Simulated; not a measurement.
# Rb2Re2O8, r2SCAN: a self-consistent calculation at fixed positions

Program: an electronic-structure code (development build), plane waves with its own PAW datasets. The cell is a known structure type with other elements put in, then strained and with its atoms displaced. It was generated, and needn't be a real material.

## Input

Lengths are in Å, energies in eV and positions fractional. Keys for the starting density, mixing and convergence are left out.

```yaml
crystal:
  lattice:
    - [-0.002743, 5.672823, -0.006472]
    - [5.668512, -0.002743, -0.001311]
    - [2.834351, 2.84228, -6.37179]
  atoms:
    - { symbol: Rb, position: [0.11806, 0.369067, 0.256817] }
    - { symbol: Rb, position: [0.876561, 0.624961, 0.741926] }
    - { symbol: Re, position: [0.382536, 0.127237, 0.760199] }
    - { symbol: Re, position: [0.622495, 0.882433, 0.250244] }
    - { symbol: O, position: [0.412547, 0.275429, 0.905603] }
    - { symbol: O, position: [0.784519, 0.688004, 0.40171] }
    - { symbol: O, position: [0.18424, 0.833153, 0.901467] }
    - { symbol: O, position: [0.319593, 0.921813, 0.399825] }
    - { symbol: O, position: [0.576015, 0.732008, 0.09653] }
    - { symbol: O, position: [0.229489, 0.311245, 0.601061] }
    - { symbol: O, position: [0.829258, 0.187675, 0.08212] }
    - { symbol: O, position: [0.665777, 0.076743, 0.600578] }
kpoints:
  mp_grid: { grid: [4, 4, 3], shift: [0.0, 0.5, 0.5] }
magnetization:
  spin_polarized: false
scf:
  occupations: { method: fermi_dirac, width: 0.0146 }
  lower_state_search: "off"
hamiltonian:
  pseudopotentials: { kind: paw }
  xc: r2scan
basis:
  ecutwfc: 500
```

## Result

- Free energy: -32869.3258 eV per cell, -2739.1105 eV per atom (its zero depends on the PAW datasets)
- Energy extrapolated to zero smearing: -32869.3258 eV per cell
- Valence electrons: 96
- k-points at the start of the run: 24
- Spin: not polarised

Electrons near each atom are the smooth valence density's integral over a sphere (radii in Å: Rb 1.40, Re 1.40, O 0.95). The spheres may overlap, only waves up to 11 Å⁻¹ are summed, and the values aren't ionic charges.

| Atom | Electrons |
|---|---|
| Rb 1 | 7.50 |
| Rb 2 | 7.50 |
| Re 3 | 15.95 |
| Re 4 | 15.20 |
| O 5 | 5.88 |
| O 6 | 5.70 |
| O 7 | 5.80 |
| O 8 | 5.77 |
| O 9 | 5.72 |
| O 10 | 5.74 |
| O 11 | 5.70 |
| O 12 | 5.82 |

Long-wave Fourier components of the smooth valence density, as the integral over the cell of the density times exp(-iG·r), in electrons:

| h k l | d, Å | Re | Im |
|---|---|---|---|
| 0 0 1 | 6.368 | 0.65 | 0.52 |
| 1 0 1 | 5.186 | 13.5 | -1.32 |
| 0 1 1 | 5.180 | 15.6 | -1.41 |
| 0 1 0 | 5.178 | 16.3 | -0.95 |
| 1 0 0 | 5.178 | -15.1 | -0.46 |
| 1 -1 0 | 4.012 | -0.87 | -0.56 |
| 1 1 1 | 4.008 | 0.06 | -1.14 |
| 1 0 2 | 3.403 | 16.5 | 0.17 |
| 0 1 2 | 3.399 | -13.5 | 0.90 |
| 0 1 -1 | 3.397 | -14.8 | -0.86 |
| 1 -1 1 | 3.396 | 29.2 | 0.74 |
| 1 0 -1 | 3.395 | -15.1 | 0.23 |
| 1 1 2 | 3.395 | 29.9 | -1.00 |
| 1 -1 -1 | 3.392 | -29.9 | 0.02 |

This state isn't known to be the ground state.
